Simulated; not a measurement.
# IYRu4Sb4, LDA: a self-consistent calculation at fixed positions

Program: an electronic-structure code (development build), plane waves with its own PAW datasets. The cell is a crystal's, with a point defect. It was generated, and needn't be a real material.

## Input

Lengths are in Å, energies in eV and positions fractional. Keys for the starting density, mixing and convergence are left out.

```yaml
crystal:
  lattice:
    - [-2.06356, 6.754218, 5.605769]
    - [4.511142, 0.108526, 0.025102]
    - [2.280611, 2.260512, -5.524279]
  atoms:
    - { symbol: I, position: [0.981486, 0.014973, 0.98627] }
    - { symbol: "Y", position: [0.498093, 0.983972, 0.511896] }
    - { symbol: Ru, position: [0.390152, 0.258467, 0.866792] }
    - { symbol: Ru, position: [0.884305, 0.238307, 0.403246] }
    - { symbol: Ru, position: [0.115038, 0.725747, 0.628522] }
    - { symbol: Ru, position: [0.619707, 0.784559, 0.114557] }
    - { symbol: Sb, position: [0.208021, 0.349183, 0.443771] }
    - { symbol: Sb, position: [0.670925, 0.365684, 0.939829] }
    - { symbol: Sb, position: [0.320847, 0.647408, 0.009782] }
    - { symbol: Sb, position: [0.82541, 0.662871, 0.547615] }
kpoints:
  mp_grid: { grid: [2, 4, 3], shift: [0.0, 0.5, 0.0] }
magnetization:
  spin_polarized: false
scf:
  occupations: { method: fermi_dirac, width: 0.0584 }
  lower_state_search: "off"
hamiltonian:
  pseudopotentials: { kind: paw }
  xc: lda
basis:
  ecutwfc: 420
```

## Result

- Free energy: -59476.2209 eV per cell, -5947.6221 eV per atom (its zero depends on the PAW datasets)
- Energy extrapolated to zero smearing: -59476.1885 eV per cell
- Valence electrons: 152
- k-points at the start of the run: 12
- Spin: not polarised

Electrons near each atom are the smooth valence density's integral over a sphere (radii in Å: I 1.40, Y 1.40, Ru 1.40, Sb 1.40). The spheres may overlap, only waves up to 11 Å⁻¹ are summed, and the values aren't ionic charges.

| Atom | Electrons |
|---|---|
| I 1 | 15.00 |
| Y 2 | 8.68 |
| Ru 3 | 15.44 |
| Ru 4 | 15.12 |
| Ru 5 | 15.24 |
| Ru 6 | 15.26 |
| Sb 7 | 13.27 |
| Sb 8 | 13.47 |
| Sb 9 | 13.49 |
| Sb 10 | 13.49 |

Long-wave Fourier components of the smooth valence density, as its integral over the cell times exp(-iG·r), in electrons:

| h k l | d, Å | Re | Im |
|---|---|---|---|
| 1 0 0 | 8.397 | 3.27 | 1.07 |
| 0 0 1 | 5.674 | 5.17 | 8.36 |
| 1 0 -1 | 5.556 | -39.1 | 1.80 |
| 2 0 0 | 4.199 | -3.53 | 5.66 |
| 0 1 0 | 4.191 | -5.57 | 0.18 |
| 1 -1 -1 | 4.162 | -13.3 | 4.14 |
| 1 0 1 | 4.149 | -13.6 | 0.88 |
| 0 1 1 | 4.029 | 4.76 | -3.08 |
| 2 0 -1 | 4.013 | 10.0 | -5.94 |
| 1 -1 0 | 3.895 | 6.88 | 5.01 |
| 1 1 0 | 3.620 | 3.83 | 6.43 |
| 2 -1 -1 | 3.487 | 11.7 | 4.43 |
| 1 1 1 | 3.265 | 12.6 | 3.85 |
| 2 -1 0 | 3.112 | 11.4 | 2.26 |

This state isn't known to be the ground state.
